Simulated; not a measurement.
# Bi2O4ISm, PBE: a self-consistent calculation at fixed positions

Program: an electronic-structure code (development build), plane waves with its own PAW datasets. The cell is strained, with displaced atoms. It was generated, and needn't be a real material.

## Input

Lengths are in Å, energies in eV and positions fractional. Keys for the starting density, mixing and convergence are left out.

```yaml
crystal:
  lattice:
    - [4.031977, -0.007697, 0.004007]
    - [-0.007697, 3.999692, 0.009833]
    - [0.009765, 0.023958, 9.773211]
  atoms:
    - { symbol: Bi, position: [0.488597, 0.512013, 0.748457] }
    - { symbol: Bi, position: [0.522845, 0.526365, 0.256492] }
    - { symbol: O, position: [0.474497, 0.044035, 0.869871] }
    - { symbol: O, position: [0.008013, 0.48517, 0.876327] }
    - { symbol: O, position: [0.506746, 0.009899, 0.141629] }
    - { symbol: O, position: [0.985566, 0.469135, 0.140007] }
    - { symbol: I, position: [0.002307, 0.035714, 0.504354] }
    - { symbol: Sm, position: [0.041169, 0.954902, 0.99507], spin: 5.0 }
kpoints:
  mp_grid: { grid: [5, 5, 2], shift: [0.0, 0.5, 0.0] }
magnetization:
  spin_polarized: true
scf:
  occupations: { method: gaussian, width: 0.0418 }
hamiltonian:
  pseudopotentials: { kind: paw }
  xc: pbe
basis:
  ecutwfc: 420
```

## Result

- Free energy: -42823.4716 eV per cell, -5352.9340 eV per atom (its zero depends on the PAW datasets)
- Energy extrapolated to zero smearing: -42823.4716 eV per cell
- Valence electrons: 87
- k-points at the start of the run: 26
- Spin: collinear
- Total spin moment of the cell: about 5.0 μB

Electrons near each atom are the smooth valence density's integral over a sphere (radii in Å: Bi 1.40, O 0.95, I 1.40, Sm 1.40). The spheres may overlap, only waves up to 11 Å⁻¹ are summed, and the values aren't ionic charges. The spin moments are the program's own, from other spheres that don't overlap.

| Atom | Electrons | Spin moment, μB |
|---|---|---|
| Bi 1 | 12.60 | 0.00 |
| Bi 2 | 12.66 | 0.00 |
| O 3 | 5.67 | -0.03 |
| O 4 | 5.65 | -0.03 |
| O 5 | 5.63 | -0.03 |
| O 6 | 5.63 | -0.03 |
| I 7 | 15.10 | 0.00 |
| Sm 8 | 13.84 | 4.84 |

Long-wave Fourier components of the smooth valence density, as its integral over the cell times exp(-iG·r), in electrons:

| h k l | d, Å | Re | Im |
|---|---|---|---|
| 0 0 1 | 9.773 | 13.7 | 0.18 |
| 0 0 2 | 4.887 | 1.02 | 0.86 |
| 1 0 0 | 4.032 | 3.31 | -2.67 |
| 0 1 0 | 4.000 | 2.81 | -0.56 |
| 1 0 1 | 3.730 | 2.33 | -2.32 |
| 1 0 -1 | 3.725 | -4.43 | -3.34 |
| 0 1 1 | 3.708 | -0.16 | 3.81 |
| 0 1 -1 | 3.695 | -2.43 | 2.90 |
| 0 0 3 | 3.258 | -15.5 | 3.74 |
| 1 0 2 | 3.113 | 37.3 | -3.58 |
| 1 0 -2 | 3.107 | 34.0 | -2.55 |
| 0 1 2 | 3.103 | 34.5 | -2.24 |
| 0 1 -2 | 3.088 | 34.0 | -0.68 |
| 1 -1 0 | 2.845 | 14.2 | -1.86 |

This state isn't known to be the ground state. An open f shell has many self-consistent states, and a run often ends in a higher one.
